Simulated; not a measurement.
# Mg2TlLi, r2SCAN: a self-consistent calculation at fixed positions

Program: an electronic-structure code (development build), plane waves with its own PAW datasets. The cell is strained, with displaced atoms. It was generated, and needn't be a real material.

## Input

Lengths are in Å, energies in eV and positions fractional. Keys for the starting density, mixing and convergence are left out.

```yaml
crystal:
  lattice:
    - [-0.013102, 3.410157, 3.399761]
    - [3.43298, 0.010168, 3.376491]
    - [3.464804, 3.418711, -0.021656]
  atoms:
    - { symbol: Mg, position: [0.261228, 0.245743, 0.262728] }
    - { symbol: Mg, position: [0.750169, 0.738097, 0.746823] }
    - { symbol: Tl, position: [0.013432, 0.9826, 0.006258] }
    - { symbol: Li, position: [0.514147, 0.497883, 0.507759] }
kpoints:
  mp_grid: { grid: [5, 5, 5], shift: [0.5, 0.5, 0.0] }
magnetization:
  spin_polarized: false
scf:
  occupations: { method: fermi_dirac }
  lower_state_search: "off"
hamiltonian:
  pseudopotentials: { kind: paw }
  xc: r2scan
basis:
  ecutwfc: 500
```

## Result

- Free energy: -15517.1249 eV per cell, -3879.2812 eV per atom (its zero depends on the PAW datasets)
- Energy extrapolated to zero smearing: -15517.1132 eV per cell
- Valence electrons: 36
- k-points at the start of the run: 63
- Spin: not polarised

Electrons near each atom are the smooth valence density's integral over a sphere (radii in Å: Mg 1.40, Tl 1.40, Li 1.40). The spheres may overlap, only waves up to 11 Å⁻¹ are summed, and the values aren't ionic charges.

| Atom | Electrons |
|---|---|
| Mg 1 | 8.89 |
| Mg 2 | 8.89 |
| Tl 3 | 11.48 |
| Li 4 | 2.60 |

Long-wave Fourier components of the smooth valence density, as its integral over the cell times exp(-iG·r), in electrons:

| h k l | d, Å | Re | Im |
|---|---|---|---|
| 0 0 1 | 3.974 | 6.04 | -0.22 |
| 1 0 0 | 3.961 | 6.24 | -0.54 |
| 1 1 1 | 3.941 | 8.51 | 0.12 |
| 0 1 0 | 3.925 | 6.33 | 0.92 |
| 0 1 1 | 3.455 | -4.99 | 0.17 |
| 1 0 1 | 3.409 | -5.05 | -0.27 |
| 1 1 0 | 3.399 | -5.07 | -0.18 |
| 1 0 -1 | 2.439 | 19.6 | -0.38 |
| 1 1 2 | 2.433 | 19.4 | -1.13 |
| 1 -1 0 | 2.420 | 19.3 | -2.26 |
| 2 1 1 | 2.408 | 19.2 | -1.49 |
| 1 2 1 | 2.407 | 19.3 | 0.76 |
| 0 1 -1 | 2.406 | 19.3 | 1.88 |
| 0 1 2 | 2.088 | 3.96 | 0.24 |

This state isn't known to be the ground state.
